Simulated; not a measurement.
# BeGeCu2S4, r2SCAN: a self-consistent calculation at fixed positions

Program: an electronic-structure code (development build), plane waves with its own PAW datasets. The cell is a known structure type with other elements put in, at an estimated volume. It was generated, and needn't be a real material.

## Input

Lengths are in Å, energies in eV and positions fractional. Keys for the starting density, mixing and convergence are left out.

```yaml
crystal:
  lattice:
    - [0.0, 5.342155, 0.0]
    - [5.342155, 0.0, 0.0]
    - [2.671077, 2.671077, -5.246759]
  atoms:
    - { symbol: Be, position: [0.0, 0.0, 0.0] }
    - { symbol: Ge, position: [0.5, 0.5, 0.0] }
    - { symbol: Cu, position: [0.25, 0.75, 0.5] }
    - { symbol: Cu, position: [0.75, 0.25, 0.5] }
    - { symbol: S, position: [0.377, 0.377, 0.736] }
    - { symbol: S, position: [0.623, 0.113, 0.264] }
    - { symbol: S, position: [0.887, 0.887, 0.736] }
    - { symbol: S, position: [0.113, 0.623, 0.264] }
kpoints:
  mp_grid: { grid: [4, 4, 4], shift: [0.0, 0.0, 0.0] }
magnetization:
  spin_polarized: false
scf:
  occupations: { method: gaussian, width: 0.2062 }
  lower_state_search: "off"
hamiltonian:
  pseudopotentials: { kind: paw }
  xc: r2scan
basis:
  ecutwfc: 500
```

## Result

- Free energy: -21286.0836 eV per cell, -2660.7604 eV per atom (its zero depends on the PAW datasets)
- Energy extrapolated to zero smearing: -21286.0798 eV per cell
- Valence electrons: 78
- k-points at the start of the run: 13
- Spin: not polarised

Electrons near each atom are the smooth valence density's integral over a sphere (radii in Å: Be 1.31, Ge 1.40, Cu 1.40, S 1.32). The spheres may overlap, only waves up to 11 Å⁻¹ are summed, and the values aren't ionic charges.

| Atom | Electrons |
|---|---|
| Be 1 | 1.61 |
| Ge 2 | 12.95 |
| Cu 3 | 18.96 |
| Cu 4 | 18.96 |
| S 5 | 5.43 |
| S 6 | 5.43 |
| S 7 | 5.43 |
| S 8 | 5.43 |

Long-wave Fourier components of the smooth valence density, as its integral over the cell times exp(-iG·r), in electrons:

| h k l | d, Å | Re | Im |
|---|---|---|---|
| 0 0 1 | 5.247 | -22.9 | 0.00 |
| 0 1 0 | 4.761 | -10.2 | 0.00 |
| 0 1 1 | 4.761 | -10.2 | 0.00 |
| 1 0 0 | 4.761 | -10.2 | 0.00 |
| 1 0 1 | 4.761 | -10.2 | 0.00 |
| 1 1 1 | 3.777 | -20.5 | 0.00 |
| 1 -1 0 | 3.777 | -20.5 | 0.00 |
| 1 1 0 | 3.066 | 39.6 | 10.8 |
| 1 1 2 | 3.066 | 39.6 | -10.8 |
| 1 -1 1 | 3.066 | 39.6 | 10.8 |
| 1 -1 -1 | 3.066 | 39.6 | -10.8 |
| 0 1 2 | 2.926 | -9.20 | 0.00 |
| 0 1 -1 | 2.926 | -9.20 | 0.00 |
| 1 0 2 | 2.926 | -9.20 | 0.00 |

This state isn't known to be the ground state.
